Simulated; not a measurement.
# S16Cu8Cd4Ge4, a composed functional: a self-consistent calculation at fixed positions

Program: an electronic-structure code (development build), plane waves with its own PAW datasets. The cell is a slab in vacuum. It was generated, and needn't be a real material.

## Input

Lengths are in Å, energies in eV and positions fractional. Keys for the starting density, mixing and convergence are left out.

```yaml
crystal:
  lattice:
    - [6.581808, 0.0, 0.0]
    - [0.097118, -7.861622, 0.0]
    - [0.0, 0.0, 27.37340246]
  atoms:
    - { symbol: S, position: [0.336589, 0.226214, 0.3127563], spin: 0.0 }
    - { symbol: S, position: [0.350595, 0.208542, 0.5435236], spin: 0.0 }
    - { symbol: S, position: [0.657773, 0.251512, 0.43015576], spin: 0.0 }
    - { symbol: S, position: [0.664562, 0.236694, 0.65305826], spin: 0.0 }
    - { symbol: S, position: [0.351101, 0.767877, 0.31519215], spin: 0.0 }
    - { symbol: S, position: [0.356085, 0.74749, 0.54338752], spin: 0.0 }
    - { symbol: S, position: [0.658662, 0.709643, 0.42998394], spin: 0.0 }
    - { symbol: S, position: [0.665676, 0.684309, 0.65686788], spin: 0.0 }
    - { symbol: S, position: [0.197746, 0.986841, 0.42272659], spin: 0.0 }
    - { symbol: S, position: [0.201439, 0.961587, 0.65491023], spin: 0.0 }
    - { symbol: S, position: [0.806075, 0.490833, 0.31052041], spin: 0.0 }
    - { symbol: S, position: [0.803145, 0.465699, 0.53661368], spin: 0.0 }
    - { symbol: Cu, position: [0.327995, 0.237747, 0.45590849], spin: 1.0 }
    - { symbol: Cu, position: [0.319826, 0.21822, 0.6894796], spin: 1.0 }
    - { symbol: Cu, position: [0.681241, 0.243697, 0.34865383], spin: 1.0 }
    - { symbol: Cu, position: [0.694413, 0.216999, 0.57155101], spin: 1.0 }
    - { symbol: Cu, position: [0.336581, 0.729549, 0.46036356], spin: 1.0 }
    - { symbol: Cu, position: [0.3384, 0.708099, 0.68770289], spin: 1.0 }
    - { symbol: Cu, position: [0.672494, 0.739813, 0.34723824], spin: 1.0 }
    - { symbol: Cu, position: [0.687944, 0.717263, 0.57468172], spin: 1.0 }
    - { symbol: S, position: [0.854233, 0.990817, 0.32212411], spin: 0.0 }
    - { symbol: S, position: [0.854945, 0.971861, 0.54993632], spin: 0.0 }
    - { symbol: S, position: [0.157603, 0.482048, 0.43856793], spin: 0.0 }
    - { symbol: S, position: [0.154384, 0.459666, 0.66650634], spin: 0.0 }
    - { symbol: Cd, position: [0.855004, 0.984573, 0.45641254], spin: 0.0 }
    - { symbol: Cd, position: [0.865934, 0.964534, 0.68633824], spin: 0.0 }
    - { symbol: Cd, position: [0.161554, 0.485497, 0.34468], spin: 0.0 }
    - { symbol: Cd, position: [0.166984, 0.476179, 0.57371316], spin: 0.0 }
    - { symbol: Ge, position: [0.179382, 0.992831, 0.34447397], spin: 0.0 }
    - { symbol: Ge, position: [0.190889, 0.964809, 0.57232114], spin: 0.0 }
    - { symbol: Ge, position: [0.838236, 0.480197, 0.45805468], spin: 0.0 }
    - { symbol: Ge, position: [0.831037, 0.455699, 0.68472955], spin: 0.0 }
kpoints:
  mp_grid: { grid: [3, 3, 1], shift: [0.5, 0.0, 0.0] }
magnetization:
  spin_polarized: true
scf:
  occupations: { method: methfessel_paxton, width: 0.0479 }
hamiltonian:
  pseudopotentials: { kind: paw }
  xc: { exchange: r2scan, correlation: pbesol }
efield:
  axis: 3
  dipole_correction: true
  amplitude: 0.293
basis:
  ecutwfc: 500
```

## Result

- Free energy: -117976.6551 eV per cell, -3686.7705 eV per atom (its zero depends on the PAW datasets)
- Energy extrapolated to zero smearing: -117976.6543 eV per cell
- Valence electrons: 384
- k-points at the start of the run: 5
- Spin: collinear

Electrons near each atom are the smooth valence density's integral over a sphere (radii in Å: S 1.32, Cu 1.40, Cd 1.40, Ge 1.40). The spheres may overlap, only waves up to 11 Å⁻¹ are summed, and the values aren't ionic charges. The spin moments are the program's own, from other spheres that don't overlap.

| Atom | Electrons | Spin moment, μB |
|---|---|---|
| S 1 | 5.34 | 0.04 |
| S 2 | 5.40 | 0.01 |
| S 3 | 5.50 | 0.03 |
| S 4 | 5.47 | 0.03 |
| S 5 | 5.37 | 0.04 |
| S 6 | 5.52 | 0.01 |
| S 7 | 5.47 | 0.03 |
| S 8 | 5.48 | 0.03 |
| S 9 | 5.60 | 0.00 |
| S 10 | 5.53 | 0.00 |
| S 11 | 5.26 | 0.31 |
| S 12 | 5.56 | 0.00 |
| Cu 13 | 18.68 | 0.03 |
| Cu 14 | 18.38 | 0.01 |
| Cu 15 | 18.52 | 0.34 |
| Cu 16 | 18.76 | 0.03 |
| Cu 17 | 18.64 | 0.02 |
| Cu 18 | 18.40 | 0.01 |
| Cu 19 | 18.56 | 0.34 |
| Cu 20 | 18.63 | 0.02 |
| S 21 | 5.37 | 0.11 |
| S 22 | 5.47 | 0.00 |
| S 23 | 5.55 | 0.00 |
| S 24 | 5.54 | 0.03 |
| Cd 25 | 18.73 | 0.00 |
| Cd 26 | 18.63 | 0.00 |
| Cd 27 | 18.71 | 0.01 |
| Cd 28 | 18.67 | 0.00 |
| Ge 29 | 13.36 | 0.00 |
| Ge 30 | 13.22 | 0.00 |
| Ge 31 | 13.37 | 0.00 |
| Ge 32 | 13.25 | 0.06 |

Long-wave Fourier components of the smooth valence density, as its integral over the cell times exp(-iG·r), in electrons:

| h k l | d, Å | Re | Im |
|---|---|---|---|
| 0 0 1 | 27.373 | -268 | 14.3 |
| 0 0 2 | 13.687 | 38.4 | -2.95 |
| 0 0 3 | 9.124 | 91.1 | -18.3 |
| 0 1 0 | 7.862 | -3.06 | -1.61 |
| 0 1 1 | 7.556 | 0.80 | 3.84 |
| 0 1 -1 | 7.556 | 3.82 | -1.93 |
| 0 0 4 | 6.843 | -45.2 | 13.3 |
| 0 1 2 | 6.817 | 2.22 | 0.03 |
| 0 1 -2 | 6.817 | -2.71 | 0.27 |
| 1 0 0 | 6.581 | -2.78 | -1.35 |
| 1 0 1 | 6.399 | 8.94 | 0.83 |
| 1 0 -1 | 6.399 | -4.05 | -3.40 |
| 0 1 3 | 5.956 | -4.61 | -7.31 |
| 0 1 -3 | 5.956 | -0.17 | 6.28 |

This state isn't known to be the ground state.
